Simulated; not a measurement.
# PtCoF6, r2SCAN: a self-consistent calculation at fixed positions

Program: an electronic-structure code (development build), plane waves with its own PAW datasets. The cell is a slab in vacuum. It was generated, and needn't be a real material.

## Input

Lengths are in Å, energies in eV and positions fractional. Keys for the starting density, mixing and convergence are left out.

```yaml
crystal:
  lattice:
    - [5.351323, 0.0, 0.0]
    - [-2.266201, -4.414215, 0.0]
    - [0.0, 0.0, 20.70004237]
  atoms:
    - { symbol: Pt, position: [0.028361, 0.042936, 0.41062718] }
    - { symbol: Co, position: [0.357696, 0.699353, 0.504537] }
    - { symbol: F, position: [0.681663, 0.747308, 0.46356253] }
    - { symbol: F, position: [0.52903, 0.597899, 0.58937282] }
    - { symbol: F, position: [0.568926, 0.163698, 0.54357778] }
    - { symbol: F, position: [0.016001, 0.653688, 0.57015205] }
    - { symbol: F, position: [0.207585, 0.811494, 0.43397908] }
    - { symbol: F, position: [0.137265, 0.28734, 0.47772427] }
kpoints:
  mp_grid: { grid: [4, 4, 1], shift: [0.0, 0.5, 0.0] }
magnetization:
  spin_polarized: false
scf:
  occupations: { method: fermi_dirac }
  lower_state_search: "off"
hamiltonian:
  pseudopotentials: { kind: paw }
  xc: r2scan
efield:
  axis: 3
  dipole_correction: true
basis:
  ecutwfc: 500
```

## Result

- Free energy: -22512.2486 eV per cell, -2814.0311 eV per atom (its zero depends on the PAW datasets)
- Energy extrapolated to zero smearing: -22512.0687 eV per cell
- Valence electrons: 77
- k-points at the start of the run: 8
- Spin: not polarised

Electrons near each atom are the smooth valence density's integral over a sphere (radii in Å: Pt 1.40, Co 1.39, F 0.96). The spheres may overlap, only waves up to 11 Å⁻¹ are summed, and the values aren't ionic charges.

| Atom | Electrons |
|---|---|
| Pt 1 | 17.37 |
| Co 2 | 16.70 |
| F 3 | 6.72 |
| F 4 | 6.43 |
| F 5 | 6.47 |
| F 6 | 6.45 |
| F 7 | 6.81 |
| F 8 | 6.85 |

Long-wave Fourier components of the smooth valence density, as the integral over the cell of the density times exp(-iG·r), in electrons:

| h k l | d, Å | Re | Im |
|---|---|---|---|
| 0 0 1 | 20.700 | -70.8 | -5.55 |
| 0 0 2 | 10.350 | 54.3 | 9.12 |
| 0 0 3 | 6.900 | -32.6 | -9.71 |
| 0 0 4 | 5.175 | 12.0 | 7.68 |
| 1 0 0 | 4.761 | 2.31 | -15.8 |
| 1 0 1 | 4.639 | -4.53 | 4.69 |
| 1 0 -1 | 4.639 | 3.39 | 25.5 |
| 0 1 0 | 4.414 | 4.32 | 19.1 |
| 1 -1 0 | 4.386 | 6.85 | 11.3 |
| 1 0 2 | 4.325 | 2.82 | 4.25 |
| 1 0 -2 | 4.325 | -10.7 | -30.4 |
| 0 1 1 | 4.317 | -5.12 | -29.3 |
| 0 1 -1 | 4.317 | -0.90 | -6.98 |
| 1 -1 1 | 4.291 | -2.92 | -18.8 |

This state isn't known to be the ground state. Spin polarisation was switched off, and a magnetic state may lie much lower.
